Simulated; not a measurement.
# La2NiO4, r2SCAN +U: a self-consistent calculation at fixed positions

Program: an electronic-structure code (development build), plane waves with its own PAW datasets. The cell matches entry 1533571 of the Crystallography Open Database, at 1.001 times its volume per atom.

## Input

Lengths are in Å, energies in eV and positions fractional. Keys for the starting density, mixing and convergence are left out.

```yaml
crystal:
  lattice:
    - [-1.94292311, 1.94292311, 6.37898826]
    - [1.94292311, -1.94292311, 6.37898826]
    - [1.94292311, 1.94292311, -6.37898826]
  atoms:
    - { symbol: La, position: [0.3618, 0.3618, 0.0] }
    - { symbol: La, position: [0.6382, 0.6382, 0.0] }
    - { symbol: Ni, position: [0.0, 0.0, 0.0] }
    - { symbol: O, position: [0.5, 0.0, 0.5] }
    - { symbol: O, position: [0.0, 0.5, 0.5] }
    - { symbol: O, position: [0.175, 0.175, 0.0] }
    - { symbol: O, position: [0.825, 0.825, 0.0] }
kpoints:
  mp_grid: { grid: [5, 5, 7], shift: [0.0, 0.0, 0.5] }
magnetization:
  spin_polarized: true
scf:
  occupations: { method: methfessel_paxton, width: 0.2534 }
hamiltonian:
  pseudopotentials: { kind: paw }
  xc: r2scan
  hubbard:
    projectors: all-electron-ortho-atomic
    sites: [{ species: Ni, l: d, u: 6.18, j: 0.63 }]
basis:
  ecutwfc: 500
```

## Result

- Free energy: -20658.3966 eV per cell, -2951.1995 eV per atom (its zero depends on the PAW datasets)
- Energy extrapolated to zero smearing: -20658.3968 eV per cell
- Valence electrons: 64
- k-points at the start of the run: 54
- Spin: collinear
- Total spin moment of the cell: about 2.0 μB

Electrons near each atom are the smooth valence density's integral over a sphere (radii in Å: La 1.40, Ni 1.38, O 0.95). The spheres may overlap, only waves up to 11 Å⁻¹ are summed, and the values aren't ionic charges. The spin moments are the program's own, from other spheres that don't overlap.

| Atom | Electrons | Spin moment, μB |
|---|---|---|
| La 1 | 8.13 | 0.00 |
| La 2 | 8.13 | 0.00 |
| Ni 3 | 18.11 | 1.73 |
| O 4 | 5.80 | 0.06 |
| O 5 | 5.80 | 0.06 |
| O 6 | 5.65 | 0.03 |
| O 7 | 5.65 | 0.03 |

Eigenvalues of the Hubbard occupation matrices (spin up; spin down):

- Ni 3 3d: 0.99 0.99 0.99 0.99 1.00; 0.09 0.14 0.99 0.99 0.99

Long-wave Fourier components of the smooth valence density, as its integral over the cell times exp(-iG·r), in electrons:

| h k l | d, Å | Re | Im |
|---|---|---|---|
| 1 1 -1 | 6.379 | 18.6 | 0.00 |
| 1 0 -1 | 3.717 | 12.2 | 0.00 |
| 0 1 0 | 3.717 | 12.2 | 0.00 |
| 0 1 -1 | 3.717 | 12.2 | 0.00 |
| 1 0 0 | 3.717 | 12.2 | 0.00 |
| 2 2 -2 | 3.189 | 12.1 | 0.00 |
| 1 2 -2 | 2.869 | 10.8 | 0.00 |
| 1 2 -1 | 2.869 | 10.8 | 0.00 |
| 2 1 -2 | 2.869 | 10.8 | 0.00 |
| 2 1 -1 | 2.869 | 10.8 | 0.00 |
| 1 -1 0 | 2.748 | 19.8 | 0.00 |
| 0 0 1 | 2.748 | 19.8 | 0.00 |
| 0 2 -1 | 2.524 | -1.44 | 0.00 |
| 1 1 -2 | 2.524 | -1.44 | 0.00 |

This state isn't known to be the ground state.
